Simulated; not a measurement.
# Hg2La2Cs2Se6, PBE: a self-consistent calculation at fixed positions

Program: an electronic-structure code (development build), plane waves with its own PAW datasets. The cell is strained, with displaced atoms. It was generated, and needn't be a real material.

## Input

Lengths are in Å, energies in eV and positions fractional. Keys for the starting density, mixing and convergence are left out.

```yaml
crystal:
  lattice:
    - [4.476722, -0.00369, 0.003593]
    - [2.244955, -7.988127, 0.010811]
    - [-0.009312, 0.013074, -11.589767]
  atoms:
    - { symbol: Hg, position: [0.469083, 0.080208, 0.736206] }
    - { symbol: Hg, position: [0.543775, 0.913426, 0.259371] }
    - { symbol: La, position: [0.011702, 0.003757, 0.012962] }
    - { symbol: La, position: [0.004228, 0.02244, 0.497038] }
    - { symbol: Cs, position: [0.771688, 0.511899, 0.745303] }
    - { symbol: Cs, position: [0.271226, 0.484701, 0.250344] }
    - { symbol: Se, position: [0.351483, 0.245896, 0.941908] }
    - { symbol: Se, position: [0.64408, 0.732978, 0.449969] }
    - { symbol: Se, position: [0.62177, 0.733439, 0.048034] }
    - { symbol: Se, position: [0.366408, 0.224102, 0.555087] }
    - { symbol: Se, position: [0.047632, 0.852337, 0.752877] }
    - { symbol: Se, position: [0.921202, 0.109052, 0.249042] }
kpoints:
  mp_grid: { grid: [4, 3, 2], shift: [0.5, 0.0, 0.0] }
magnetization:
  spin_polarized: false
scf:
  occupations: { method: fermi_dirac }
  lower_state_search: "off"
hamiltonian:
  pseudopotentials: { kind: paw }
  xc: pbe
basis:
  ecutwfc: 420
```

## Result

- Free energy: -84297.6654 eV per cell, -7024.8054 eV per atom (its zero depends on the PAW datasets)
- Energy extrapolated to zero smearing: -84297.6652 eV per cell
- Valence electrons: 176
- k-points at the start of the run: 12
- Spin: not polarised

Electrons near each atom are the smooth valence density's integral over a sphere (radii in Å: Hg 1.40, La 1.40, Cs 1.40, Se 1.40). The spheres may overlap, only waves up to 11 Å⁻¹ are summed, and the values aren't ionic charges.

| Atom | Electrons |
|---|---|
| Hg 1 | 18.63 |
| Hg 2 | 18.58 |
| La 3 | 8.15 |
| La 4 | 8.20 |
| Cs 5 | 6.69 |
| Cs 6 | 6.68 |
| Se 7 | 15.00 |
| Se 8 | 14.95 |
| Se 9 | 14.93 |
| Se 10 | 15.26 |
| Se 11 | 14.95 |
| Se 12 | 15.12 |

Long-wave Fourier components of the smooth valence density, as its integral over the cell times exp(-iG·r), in electrons:

| h k l | d, Å | Re | Im |
|---|---|---|---|
| 0 0 1 | 11.590 | -2.71 | 0.38 |
| 0 1 0 | 7.986 | 55.9 | 1.71 |
| 0 1 -1 | 6.583 | -18.3 | 2.41 |
| 0 1 1 | 6.569 | 11.0 | 0.08 |
| 0 0 2 | 5.795 | -14.7 | -1.21 |
| 0 1 -2 | 4.695 | -19.7 | 0.17 |
| 0 1 2 | 4.685 | -24.7 | -4.71 |
| 1 1 0 | 4.312 | -34.1 | -0.65 |
| 1 0 0 | 4.309 | -27.8 | 2.00 |
| 1 1 -1 | 4.045 | 24.1 | 5.73 |
| 1 0 -1 | 4.040 | -18.2 | -3.19 |
| 1 1 1 | 4.039 | -16.1 | -6.28 |
| 1 0 1 | 4.037 | 22.2 | -1.17 |
| 0 2 0 | 3.993 | -15.1 | -11.4 |

This state isn't known to be the ground state.
